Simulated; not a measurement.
# Bi2Sb2O8, PBE: a self-consistent calculation at fixed positions

Program: an electronic-structure code (development build), plane waves with its own PAW datasets. The cell is strained, with displaced atoms. It was generated, and needn't be a real material.

## Input

Lengths are in Å, energies in eV and positions fractional. Keys for the starting density, mixing and convergence are left out.

```yaml
crystal:
  lattice:
    - [0.009983, 4.956511, -0.001309]
    - [5.518427, 0.011157, 0.019888]
    - [-1.622162, 2.476565, -5.855886]
  atoms:
    - { symbol: Bi, position: [0.78963, 0.717793, 0.497552] }
    - { symbol: Bi, position: [0.211823, 0.309333, 0.5258] }
    - { symbol: Sb, position: [0.064793, 0.988087, 0.971906] }
    - { symbol: Sb, position: [0.490063, 0.506055, 0.004954] }
    - { symbol: O, position: [0.99651, 0.965366, 0.690926] }
    - { symbol: O, position: [0.14899, 0.55438, 0.319979] }
    - { symbol: O, position: [0.03075, 0.036544, 0.316442] }
    - { symbol: O, position: [0.784368, 0.48603, 0.698968] }
    - { symbol: O, position: [0.379745, 0.156828, 0.888869] }
    - { symbol: O, position: [0.800808, 0.292795, 0.09725] }
    - { symbol: O, position: [0.697115, 0.809014, 0.089109] }
    - { symbol: O, position: [0.270827, 0.679254, 0.874108] }
kpoints:
  mp_grid: { grid: [4, 4, 3], shift: [0.0, 0.0, 0.5] }
magnetization:
  spin_polarized: false
scf:
  occupations: { method: fermi_dirac }
  lower_state_search: "off"
hamiltonian:
  pseudopotentials: { kind: paw }
  xc: pbe
basis:
  ecutwfc: 420
```

## Result

- Free energy: -42292.8621 eV per cell, -3524.4052 eV per atom (its zero depends on the PAW datasets)
- Energy extrapolated to zero smearing: -42292.8620 eV per cell
- Valence electrons: 108
- k-points at the start of the run: 26
- Spin: not polarised

Electrons near each atom are the smooth valence density's integral over a sphere (radii in Å: Bi 1.40, Sb 1.40, O 0.95). The spheres may overlap, only waves up to 11 Å⁻¹ are summed, and the values aren't ionic charges.

| Atom | Electrons |
|---|---|
| Bi 1 | 13.35 |
| Bi 2 | 12.76 |
| Sb 3 | 14.44 |
| Sb 4 | 13.51 |
| O 5 | 5.74 |
| O 6 | 5.94 |
| O 7 | 5.65 |
| O 8 | 5.88 |
| O 9 | 5.84 |
| O 10 | 5.67 |
| O 11 | 5.68 |
| O 12 | 5.87 |

Long-wave Fourier components of the smooth valence density, as the integral over the cell of the density times exp(-iG·r), in electrons:

| h k l | d, Å | Re | Im |
|---|---|---|---|
| 0 0 1 | 5.849 | 9.75 | 5.23 |
| 0 1 0 | 5.312 | -5.09 | 3.44 |
| 0 1 -1 | 4.602 | 6.18 | -1.34 |
| 1 0 1 | 4.565 | -11.0 | -4.78 |
| 1 0 0 | 4.563 | 14.5 | -3.80 |
| 1 1 0 | 3.665 | 7.16 | -2.37 |
| 1 -1 1 | 3.651 | 8.93 | -0.02 |
| 0 1 1 | 3.489 | 6.16 | 1.13 |
| 1 1 1 | 3.299 | 33.8 | -2.94 |
| 1 -1 0 | 3.288 | 31.9 | -3.53 |
| 1 0 2 | 3.066 | 13.1 | -0.54 |
| 1 0 -1 | 3.064 | -16.0 | 0.05 |
| 1 1 -1 | 2.943 | 25.3 | -5.56 |
| 1 -1 2 | 2.937 | 28.2 | -2.38 |

This state isn't known to be the ground state.
